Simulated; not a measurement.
# As4Pa2, a composed functional: a self-consistent calculation at fixed positions

Program: an electronic-structure code (development build), plane waves with its own PAW datasets. The cell is strained, with displaced atoms. It was generated, and needn't be a real material.

## Input

Lengths are in Å, energies in eV and positions fractional. Keys for the starting density, mixing and convergence are left out.

```yaml
crystal:
  lattice:
    - [3.987753, -0.003259, -0.02829]
    - [-0.003259, 4.007384, 0.010906]
    - [-0.057941, 0.022336, 8.200221]
  atoms:
    - { symbol: As, position: [0.054677, 0.510254, 0.335317] }
    - { symbol: As, position: [0.478088, 0.96969, 0.64506] }
    - { symbol: As, position: [0.030235, 0.950863, 0.990825] }
    - { symbol: As, position: [0.472016, 0.478189, 0.010153] }
    - { symbol: Pa, position: [0.976907, 0.564382, 0.685295] }
    - { symbol: Pa, position: [0.53042, 0.96545, 0.260063] }
kpoints:
  mp_grid: { grid: [5, 5, 3], shift: [0.5, 0.0, 0.0] }
magnetization:
  spin_polarized: false
scf:
  occupations: { method: gaussian, width: 0.2103 }
  lower_state_search: "off"
hamiltonian:
  pseudopotentials: { kind: paw }
  xc: { exchange: { rpw86: 0.53, rpbe: 0.47 }, correlation: vwn5 }
basis:
  ecutwfc: 420
```

## Result

- Free energy: -47290.1811 eV per cell, -7881.6968 eV per atom (its zero depends on the PAW datasets)
- Energy extrapolated to zero smearing: -47290.1186 eV per cell
- Valence electrons: 86
- k-points at the start of the run: 38
- Spin: not polarised

Electrons near each atom are the smooth valence density's integral over a sphere (radii in Å: As 1.40, Pa 1.40). The spheres may overlap, only waves up to 11 Å⁻¹ are summed, and the values aren't ionic charges.

| Atom | Electrons |
|---|---|
| As 1 | 14.45 |
| As 2 | 14.54 |
| As 3 | 14.18 |
| As 4 | 14.20 |
| Pa 5 | 9.84 |
| Pa 6 | 9.82 |

Long-wave Fourier components of the smooth valence density, as its integral over the cell times exp(-iG·r), in electrons:

| h k l | d, Å | Re | Im |
|---|---|---|---|
| 0 0 1 | 8.200 | 7.16 | -1.96 |
| 0 0 2 | 4.100 | 2.63 | -5.67 |
| 0 1 0 | 4.007 | -0.19 | 9.45 |
| 1 0 0 | 3.987 | -0.60 | -7.53 |
| 0 1 1 | 3.608 | -1.84 | 7.56 |
| 1 0 -1 | 3.606 | 0.99 | 3.31 |
| 0 1 -1 | 3.593 | 2.78 | -9.39 |
| 1 0 1 | 3.566 | -2.39 | -6.52 |
| 1 0 -2 | 2.879 | -2.71 | -19.3 |
| 0 1 2 | 2.873 | 2.36 | -13.7 |
| 0 1 -2 | 2.858 | -1.43 | 11.1 |
| 1 0 2 | 2.838 | 1.22 | 13.5 |
| 1 -1 0 | 2.829 | -8.24 | -1.62 |
| 1 1 0 | 2.824 | -7.46 | 5.85 |

This state isn't known to be the ground state.
